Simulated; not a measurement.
# Bi2W2P8, BLYP: a self-consistent calculation at fixed positions

Program: an electronic-structure code (development build), plane waves with its own PAW datasets. The cell is a known structure type with other elements put in, at an estimated volume. It was generated, and needn't be a real material.

## Input

Lengths are in Å, energies in eV and positions fractional. Keys for the starting density, mixing and convergence are left out.

```yaml
crystal:
  lattice:
    - [0.0, 6.15468548, 0.0]
    - [6.15468548, 0.0, 0.0]
    - [3.07734274, 3.07734274, -6.80994777]
  atoms:
    - { symbol: Bi, position: [0.5, 0.5, 0.0] }
    - { symbol: Bi, position: [0.25, 0.75, 0.5] }
    - { symbol: W, position: [0.0, 0.0, 0.0] }
    - { symbol: W, position: [0.75, 0.25, 0.5] }
    - { symbol: P, position: [0.1843, 0.3343, 0.8588] }
    - { symbol: P, position: [0.0843, 0.2069, 0.3588] }
    - { symbol: P, position: [0.9569, 0.8069, 0.8588] }
    - { symbol: P, position: [0.5569, 0.4343, 0.3588] }
    - { symbol: P, position: [0.5657, 0.9157, 0.6412] }
    - { symbol: P, position: [0.6657, 0.0431, 0.1412] }
    - { symbol: P, position: [0.7931, 0.4431, 0.6412] }
    - { symbol: P, position: [0.1931, 0.8157, 0.1412] }
kpoints:
  mp_grid: { grid: [3, 3, 3], shift: [0.0, 0.0, 0.0] }
magnetization:
  spin_polarized: false
scf:
  occupations: { method: fermi_dirac }
  lower_state_search: "off"
hamiltonian:
  pseudopotentials: { kind: paw }
  xc: blyp
basis:
  ecutwfc: 420
```

## Result

- Free energy: -51731.1884 eV per cell, -4310.9324 eV per atom (its zero depends on the PAW datasets)
- Energy extrapolated to zero smearing: -51731.0626 eV per cell
- Valence electrons: 98
- k-points at the start of the run: 6
- Spin: not polarised

Electrons near each atom are the smooth valence density's integral over a sphere (radii in Å: Bi 1.40, W 1.40, P 1.39). The spheres may overlap, only waves up to 11 Å⁻¹ are summed, and the values aren't ionic charges.

| Atom | Electrons |
|---|---|
| Bi 1 | 12.74 |
| Bi 2 | 12.74 |
| W 3 | 14.13 |
| W 4 | 14.13 |
| P 5 | 4.98 |
| P 6 | 4.98 |
| P 7 | 4.98 |
| P 8 | 4.98 |
| P 9 | 4.98 |
| P 10 | 4.98 |
| P 11 | 4.98 |
| P 12 | 4.98 |

Long-wave Fourier components of the smooth valence density, as its integral over the cell times exp(-iG·r), in electrons:

| h k l | d, Å | Re | Im |
|---|---|---|---|
| 0 1 0 | 5.609 | 1.30 | -1.30 |
| 0 1 1 | 5.609 | 1.30 | 1.30 |
| 1 0 0 | 5.609 | 1.30 | 1.30 |
| 1 0 1 | 5.609 | 1.30 | -1.30 |
| 1 1 0 | 3.667 | 36.2 | 0.00 |
| 1 1 2 | 3.667 | 36.2 | 0.00 |
| 1 -1 1 | 3.667 | 36.2 | 0.00 |
| 1 -1 -1 | 3.667 | 36.2 | 0.00 |
| 0 1 2 | 3.654 | 4.54 | -4.54 |
| 0 1 -1 | 3.654 | 4.54 | 4.54 |
| 1 0 2 | 3.654 | 4.54 | 4.54 |
| 1 0 -1 | 3.654 | 4.54 | -4.54 |
| 0 0 2 | 3.405 | 31.2 | 0.00 |
| 0 2 1 | 3.077 | 25.3 | 0.00 |

This state isn't known to be the ground state.
